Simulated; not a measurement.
# Sm3Al7Ag2, r2SCAN: a self-consistent calculation at fixed positions

Program: an electronic-structure code (development build), plane waves with its own PAW datasets. The cell is a known structure type with other elements put in, then strained and with its atoms displaced. It was generated, and needn't be a real material.

## Input

Lengths are in Å, energies in eV and positions fractional. Keys for the starting density, mixing and convergence are left out.

```yaml
crystal:
  lattice:
    - [2.727622, 4.81125, 0.101247]
    - [-2.744826, 4.821182, 0.086742]
    - [0.028649, -3.039352, 8.774906]
  atoms:
    - { symbol: Sm, position: [0.031501, 0.93453, 0.962385] }
    - { symbol: Sm, position: [0.159187, 0.123367, 0.429764] }
    - { symbol: Sm, position: [0.836744, 0.881588, 0.574697] }
    - { symbol: Al, position: [0.582817, 0.093656, 0.262049] }
    - { symbol: Al, position: [0.560621, 0.579618, 0.257848] }
    - { symbol: Al, position: [0.072638, 0.566884, 0.257662] }
    - { symbol: Al, position: [0.432444, 0.907772, 0.733112] }
    - { symbol: Al, position: [0.910107, 0.464499, 0.777629] }
    - { symbol: Al, position: [0.44432, 0.41575, 0.753117] }
    - { symbol: Al, position: [0.490053, 0.454582, 0.500137] }
    - { symbol: Ag, position: [0.316786, 0.275522, 0.008764] }
    - { symbol: Ag, position: [0.690896, 0.645608, 0.005827] }
kpoints:
  mp_grid: { grid: [4, 4, 2], shift: [0.0, 0.5, 0.5] }
magnetization:
  spin_polarized: false
scf:
  occupations: { method: fermi_dirac }
  lower_state_search: standard
hamiltonian:
  pseudopotentials: { kind: paw }
  xc: r2scan
basis:
  ecutwfc: 500
```

## Result

- Free energy: -43753.8503 eV per cell, -3646.1542 eV per atom (its zero depends on the PAW datasets)
- Energy extrapolated to zero smearing: -43753.5857 eV per cell
- Valence electrons: 107
- k-points at the start of the run: 16
- Spin: not polarised

Electrons near each atom are the smooth valence density's integral over a sphere (radii in Å: Sm 1.40, Al 1.40, Ag 1.40). The spheres may overlap, only waves up to 11 Å⁻¹ are summed, and the values aren't ionic charges.

| Atom | Electrons |
|---|---|
| Sm 1 | 13.72 |
| Sm 2 | 13.82 |
| Sm 3 | 13.86 |
| Al 4 | 2.28 |
| Al 5 | 2.15 |
| Al 6 | 2.22 |
| Al 7 | 2.23 |
| Al 8 | 2.32 |
| Al 9 | 2.24 |
| Al 10 | 2.33 |
| Ag 11 | 18.28 |
| Ag 12 | 18.31 |

Long-wave Fourier components of the smooth valence density, as its integral over the cell times exp(-iG·r), in electrons:

| h k l | d, Å | Re | Im |
|---|---|---|---|
| 0 0 1 | 8.832 | 21.1 | 2.13 |
| 1 1 -1 | 4.704 | 1.09 | -6.53 |
| 0 1 0 | 4.702 | 11.6 | 1.24 |
| 1 0 0 | 4.695 | 7.60 | -1.68 |
| 1 1 0 | 4.582 | -14.7 | -1.56 |
| 0 1 -1 | 4.463 | -7.98 | -1.14 |
| 1 0 -1 | 4.438 | -2.54 | -4.82 |
| 0 0 2 | 4.416 | 48.4 | 2.85 |
| 1 0 1 | 3.904 | -16.8 | 1.29 |
| 0 1 1 | 3.895 | -22.3 | 4.91 |
| 1 1 -2 | 3.824 | -26.2 | -9.22 |
| 1 1 1 | 3.634 | -14.6 | 0.43 |
| 0 1 -2 | 3.518 | -1.36 | -4.04 |
| 1 0 -2 | 3.496 | -8.29 | -7.72 |

This state isn't known to be the ground state.
